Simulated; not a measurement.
# Pd2TmIn, r2SCAN: a self-consistent calculation at fixed positions

Program: an electronic-structure code (development build), plane waves with its own PAW datasets. The cell is a known structure type with other elements put in, at an estimated volume. It was generated, and needn't be a real material.

## Input

Lengths are in Å, energies in eV and positions fractional. Keys for the starting density, mixing and convergence are left out.

```yaml
crystal:
  lattice:
    - [0.0, 3.360374, 3.360374]
    - [3.360374, 0.0, 3.360374]
    - [3.360374, 3.360374, 0.0]
  atoms:
    - { symbol: Pd, position: [0.25, 0.25, 0.25] }
    - { symbol: Pd, position: [0.75, 0.75, 0.75] }
    - { symbol: Tm, position: [0.5, 0.5, 0.5] }
    - { symbol: In, position: [0.0, 0.0, 0.0] }
kpoints:
  mp_grid: { grid: [5, 5, 5], shift: [0.0, 0.0, 0.0] }
magnetization:
  spin_polarized: false
scf:
  occupations: { method: fermi_dirac }
  lower_state_search: standard
hamiltonian:
  pseudopotentials: { kind: paw }
  xc: r2scan
basis:
  ecutwfc: 500
```

## Result

- Free energy: -32508.4618 eV per cell, -8127.1155 eV per atom (its zero depends on the PAW datasets)
- Energy extrapolated to zero smearing: -32508.2769 eV per cell
- Valence electrons: 72
- k-points at the start of the run: 63 (the crystal's symmetry wasn't imposed)
- Spin: not polarised

Electrons near each atom are the smooth valence density's integral over a sphere (radii in Å: Pd 1.40, Tm 1.40, In 1.40). The spheres may overlap, only waves up to 11 Å⁻¹ are summed, and the values aren't ionic charges.

| Atom | Electrons |
|---|---|
| Pd 1 | 17.35 |
| Pd 2 | 17.35 |
| Tm 3 | 20.94 |
| In 4 | 11.53 |

Long-wave Fourier components of the smooth valence density, as its integral over the cell times exp(-iG·r), in electrons:

| h k l | d, Å | Re | Im |
|---|---|---|---|
| 0 0 1 | 3.880 | -8.74 | 0.00 |
| 0 1 0 | 3.880 | -8.74 | 0.00 |
| 1 0 0 | 3.880 | -8.74 | 0.00 |
| 1 1 1 | 3.880 | -8.74 | 0.00 |
| 0 1 1 | 3.360 | -0.36 | 0.00 |
| 1 0 1 | 3.360 | -0.36 | 0.00 |
| 1 1 0 | 3.360 | -0.36 | 0.00 |
| 1 2 1 | 2.376 | 38.1 | 0.00 |
| 2 1 1 | 2.376 | 38.1 | 0.00 |
| 0 1 -1 | 2.376 | 38.1 | 0.00 |
| 1 0 -1 | 2.376 | 38.1 | 0.00 |
| 1 1 2 | 2.376 | 38.1 | 0.00 |
| 1 -1 0 | 2.376 | 38.1 | 0.00 |
| 0 1 2 | 2.026 | -6.96 | 0.00 |

This state isn't known to be the ground state.
